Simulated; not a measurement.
# ErNi2Si2, r2SCAN: a self-consistent calculation at fixed positions

Program: an electronic-structure code (development build), plane waves with its own PAW datasets. The cell is a known structure type with other elements put in, then strained and with its atoms displaced. It was generated, and needn't be a real material.

## Input

Lengths are in Å, energies in eV and positions fractional. Keys for the starting density, mixing and convergence are left out.

```yaml
crystal:
  lattice:
    - [-0.005907, 3.793409, 0.033795]
    - [3.835347, -0.005907, 0.053983]
    - [1.850047, 1.853264, -4.771266]
  atoms:
    - { symbol: Er, position: [0.021094, 0.005778, 0.975726] }
    - { symbol: Ni, position: [0.748122, 0.27493, 0.516125] }
    - { symbol: Ni, position: [0.27835, 0.766236, 0.494909] }
    - { symbol: Si, position: [0.373419, 0.357627, 0.270678] }
    - { symbol: Si, position: [0.634893, 0.651799, 0.724837] }
kpoints:
  mp_grid: { grid: [5, 5, 4], shift: [0.5, 0.5, 0.5] }
magnetization:
  spin_polarized: false
scf:
  occupations: { method: fermi_dirac }
  lower_state_search: standard
hamiltonian:
  pseudopotentials: { kind: paw }
  xc: r2scan
basis:
  ecutwfc: 500
```

## Result

- Free energy: -25068.7984 eV per cell, -5013.7597 eV per atom (its zero depends on the PAW datasets)
- Energy extrapolated to zero smearing: -25068.5840 eV per cell
- Valence electrons: 66
- k-points at the start of the run: 50
- Spin: not polarised

Electrons near each atom are the smooth valence density's integral over a sphere (radii in Å: Er 1.40, Ni 1.38, Si 1.40). The spheres may overlap, only waves up to 11 Å⁻¹ are summed, and the values aren't ionic charges.

| Atom | Electrons |
|---|---|
| Er 1 | 20.08 |
| Ni 2 | 18.44 |
| Ni 3 | 18.45 |
| Si 4 | 3.95 |
| Si 5 | 4.23 |

Long-wave Fourier components of the smooth valence density, as its integral over the cell times exp(-iG·r), in electrons:

| h k l | d, Å | Re | Im |
|---|---|---|---|
| 0 0 1 | 4.813 | -14.7 | 3.90 |
| 0 1 0 | 3.596 | 13.3 | -0.41 |
| 1 0 0 | 3.550 | 10.9 | -1.83 |
| 0 1 1 | 3.529 | 16.3 | 1.45 |
| 1 0 1 | 3.508 | 14.8 | 0.24 |
| 1 -1 0 | 2.701 | -10.7 | -2.49 |
| 1 1 1 | 2.692 | -10.1 | 6.09 |
| 0 1 -1 | 2.495 | 12.5 | -2.32 |
| 1 0 -1 | 2.471 | 16.9 | -3.75 |
| 1 0 2 | 2.429 | 13.9 | 1.99 |
| 0 1 2 | 2.428 | 8.89 | 4.07 |
| 0 0 2 | 2.407 | 34.5 | 2.00 |
| 1 1 0 | 2.382 | 35.1 | -7.10 |
| 1 -1 1 | 2.363 | 35.6 | 0.96 |

This state isn't known to be the ground state.
